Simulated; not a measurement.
# Rb2KTl6V, r2SCAN: a self-consistent calculation at fixed positions

Program: an electronic-structure code (development build), plane waves with its own PAW datasets. The cell is a known structure type with other elements put in, at an estimated volume. It was generated, and needn't be a real material.

## Input

Lengths are in Å, energies in eV and positions fractional. Keys for the starting density, mixing and convergence are left out.

```yaml
crystal:
  lattice:
    - [0.0, 5.205205, 5.205205]
    - [5.205205, 0.0, 5.205205]
    - [5.205205, 5.205205, 0.0]
  atoms:
    - { symbol: Rb, position: [0.25, 0.25, 0.25] }
    - { symbol: Rb, position: [0.75, 0.75, 0.75] }
    - { symbol: K, position: [0.5, 0.5, 0.5] }
    - { symbol: Tl, position: [0.78, 0.22, 0.22] }
    - { symbol: Tl, position: [0.22, 0.78, 0.22] }
    - { symbol: Tl, position: [0.22, 0.78, 0.78] }
    - { symbol: Tl, position: [0.78, 0.22, 0.78] }
    - { symbol: Tl, position: [0.22, 0.22, 0.78] }
    - { symbol: Tl, position: [0.78, 0.78, 0.22] }
    - { symbol: V, position: [0.0, 0.0, 0.0] }
kpoints:
  mp_grid: { grid: [3, 3, 3], shift: [0.0, 0.0, 0.0] }
magnetization:
  spin_polarized: false
scf:
  occupations: { method: fermi_dirac, width: 0.0135 }
  lower_state_search: "off"
hamiltonian:
  pseudopotentials: { kind: paw }
  xc: r2scan
basis:
  ecutwfc: 500
```

## Result

- Free energy: -79757.9726 eV per cell, -7975.7973 eV per atom (its zero depends on the PAW datasets)
- Energy extrapolated to zero smearing: -79757.9664 eV per cell
- Valence electrons: 118
- k-points at the start of the run: 4
- Spin: not polarised

Electrons near each atom are the smooth valence density's integral over a sphere (radii in Å: Rb 1.40, K 1.40, Tl 1.40, V 1.40). The spheres may overlap, only waves up to 11 Å⁻¹ are summed, and the values aren't ionic charges.

| Atom | Electrons |
|---|---|
| Rb 1 | 7.50 |
| Rb 2 | 7.50 |
| K 3 | 8.12 |
| Tl 4 | 11.55 |
| Tl 5 | 11.55 |
| Tl 6 | 11.55 |
| Tl 7 | 11.55 |
| Tl 8 | 11.55 |
| Tl 9 | 11.55 |
| V 10 | 13.82 |

Long-wave Fourier components of the smooth valence density, as its integral over the cell times exp(-iG·r), in electrons:

| h k l | d, Å | Re | Im |
|---|---|---|---|
| 0 0 1 | 6.011 | 16.2 | 0.00 |
| 0 1 0 | 6.011 | 16.2 | 0.00 |
| 1 0 0 | 6.011 | 16.2 | 0.00 |
| 1 1 1 | 6.011 | 16.2 | 0.00 |
| 0 1 1 | 5.205 | 27.2 | 0.00 |
| 1 0 1 | 5.205 | 27.2 | 0.00 |
| 1 1 0 | 5.205 | 27.2 | 0.00 |
| 0 1 -1 | 3.681 | 11.5 | 0.00 |
| 1 0 -1 | 3.681 | 11.5 | 0.00 |
| 1 1 2 | 3.681 | 11.5 | 0.00 |
| 1 2 1 | 3.681 | 11.5 | 0.00 |
| 1 -1 0 | 3.681 | 11.5 | 0.00 |
| 2 1 1 | 3.681 | 11.5 | 0.00 |
| 0 1 2 | 3.139 | 1.23 | 0.00 |

This state isn't known to be the ground state.
